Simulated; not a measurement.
# GeAg2S3TiBa, PBE: a self-consistent calculation at fixed positions

Program: an electronic-structure code (development build), plane waves with its own PAW datasets. The cell is a crystal's, with a point defect. It was generated, and needn't be a real material.

## Input

Lengths are in Å, energies in eV and positions fractional. Keys for the starting density, mixing and convergence are left out.

```yaml
crystal:
  lattice:
    - [-3.408894, 3.413579, 3.999658]
    - [3.406694, -3.412896, 3.997203]
    - [3.41254, 3.416542, -3.999077]
  atoms:
    - { symbol: Ge, position: [0.520135, 0.514583, 0.022377] }
    - { symbol: Ag, position: [0.729567, 0.243025, 0.485412] }
    - { symbol: Ag, position: [0.233814, 0.747779, 0.472957] }
    - { symbol: S, position: [0.572534, 0.543168, 0.412452] }
    - { symbol: S, position: [0.453301, 0.844117, 0.034058] }
    - { symbol: Ti, position: [0.19235, 0.152285, 0.610959] }
    - { symbol: S, position: [0.887552, 0.47196, 0.027906] }
    - { symbol: Ba, position: [0.984977, 0.028476, 0.01283] }
kpoints:
  mp_grid: { grid: [4, 4, 4], shift: [0.5, 0.0, 0.0] }
magnetization:
  spin_polarized: false
scf:
  occupations: { method: fermi_dirac }
  lower_state_search: "off"
hamiltonian:
  pseudopotentials: { kind: paw }
  xc: pbe
basis:
  ecutwfc: 420
```

## Result

- Free energy: -30631.1079 eV per cell, -3828.8885 eV per atom (its zero depends on the PAW datasets)
- Energy extrapolated to zero smearing: -30630.9522 eV per cell
- Valence electrons: 92
- k-points at the start of the run: 32
- Spin: not polarised

Electrons near each atom are the smooth valence density's integral over a sphere (radii in Å: Ge 1.40, Ag 1.40, S 1.32, Ti 1.40, Ba 1.40). The spheres may overlap, only waves up to 11 Å⁻¹ are summed, and the values aren't ionic charges.

| Atom | Electrons |
|---|---|
| Ge 1 | 13.43 |
| Ag 2 | 18.11 |
| Ag 3 | 18.17 |
| S 4 | 5.41 |
| S 5 | 5.40 |
| Ti 6 | 10.95 |
| S 7 | 5.43 |
| Ba 8 | 7.40 |

Long-wave Fourier components of the smooth valence density, as its integral over the cell times exp(-iG·r), in electrons:

| h k l | d, Å | Re | Im |
|---|---|---|---|
| 1 0 0 | 5.194 | -7.33 | -3.45 |
| 0 1 -1 | 5.193 | -16.2 | 0.76 |
| 1 0 -1 | 5.190 | -11.0 | 3.15 |
| 0 1 0 | 5.187 | -5.70 | -3.92 |
| 0 0 1 | 4.828 | -16.3 | -4.11 |
| 1 -1 0 | 4.823 | -7.72 | -4.11 |
| 1 1 -1 | 3.998 | -17.6 | 4.18 |
| 1 -1 1 | 3.415 | 28.5 | 11.8 |
| 1 -1 -1 | 3.410 | 26.7 | -0.67 |
| 1 1 -2 | 3.080 | 42.8 | -15.3 |
| 1 1 0 | 3.079 | 33.8 | -11.4 |
| 2 0 -1 | 3.079 | 41.4 | 17.3 |
| 0 2 -1 | 3.078 | 35.6 | 9.86 |
| 0 1 -2 | 2.854 | 0.22 | 4.32 |

This state isn't known to be the ground state.
